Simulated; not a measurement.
# Pd2Ca, PBEsol with spin-orbit coupling: a self-consistent calculation at fixed positions

Program: an electronic-structure code (development build), plane waves with its own PAW datasets. The cell is strained, with displaced atoms. It was generated, and needn't be a real material.

## Input

Lengths are in Å, energies in eV and positions fractional. Keys for the starting density, mixing and convergence are left out.

```yaml
crystal:
  lattice:
    - [-0.010417, 4.0373, -0.011849]
    - [4.295849, -0.010417, -0.098588]
    - [2.257494, 2.027236, -4.990288]
  atoms:
    - { symbol: Pd, position: [0.671682, 0.241912, 0.51901] }
    - { symbol: Pd, position: [0.285825, 0.810534, 0.478768] }
    - { symbol: Ca, position: [0.044505, 0.088137, 0.931887] }
kpoints:
  mp_grid: { grid: [5, 5, 4], shift: [0.5, 0.5, 0.5] }
magnetization:
  noncollinear: true
  spin_orbit: true
scf:
  occupations: { method: fermi_dirac, width: 0.1274 }
hamiltonian:
  pseudopotentials: { kind: paw_fr }
  xc: pbesol
basis:
  ecutwfc: 420
```

## Result

- Free energy: -15610.7755 eV per cell, -5203.5918 eV per atom (its zero depends on the PAW datasets)
- Energy extrapolated to zero smearing: -15610.7201 eV per cell
- Valence electrons: 46
- k-points at the start of the run: 50
- Spin: spinor wavefunctions, with every site's spin moment under 0.01 μB

Electrons near each atom are the smooth valence density's integral over a sphere (radii in Å: Pd 1.40, Ca 1.40). The spheres may overlap, only waves up to 11 Å⁻¹ are summed, and the values aren't ionic charges.

| Atom | Electrons |
|---|---|
| Pd 1 | 17.14 |
| Pd 2 | 17.10 |
| Ca 3 | 8.41 |

Long-wave Fourier components of the smooth valence density, as its integral over the cell times exp(-iG·r), in electrons:

| h k l | d, Å | Re | Im |
|---|---|---|---|
| 0 0 1 | 4.931 | -23.4 | 3.01 |
| 0 1 1 | 4.004 | 4.33 | -0.45 |
| 0 1 0 | 3.871 | 11.5 | -4.48 |
| 1 0 1 | 3.744 | 12.6 | 1.84 |
| 1 0 0 | 3.729 | -3.18 | -3.09 |
| 1 -1 0 | 2.949 | -16.3 | -5.17 |
| 1 1 1 | 2.933 | -15.5 | -1.71 |
| 0 1 2 | 2.670 | 4.00 | 1.64 |
| 1 -1 -1 | 2.562 | 23.4 | 4.89 |
| 1 1 2 | 2.562 | 24.0 | -0.28 |
| 1 0 2 | 2.557 | 1.93 | 2.34 |
| 0 1 -1 | 2.554 | -3.99 | -2.86 |
| 1 0 -1 | 2.542 | 12.9 | -1.88 |
| 1 -1 1 | 2.501 | 22.4 | 8.96 |

This state isn't known to be the ground state.
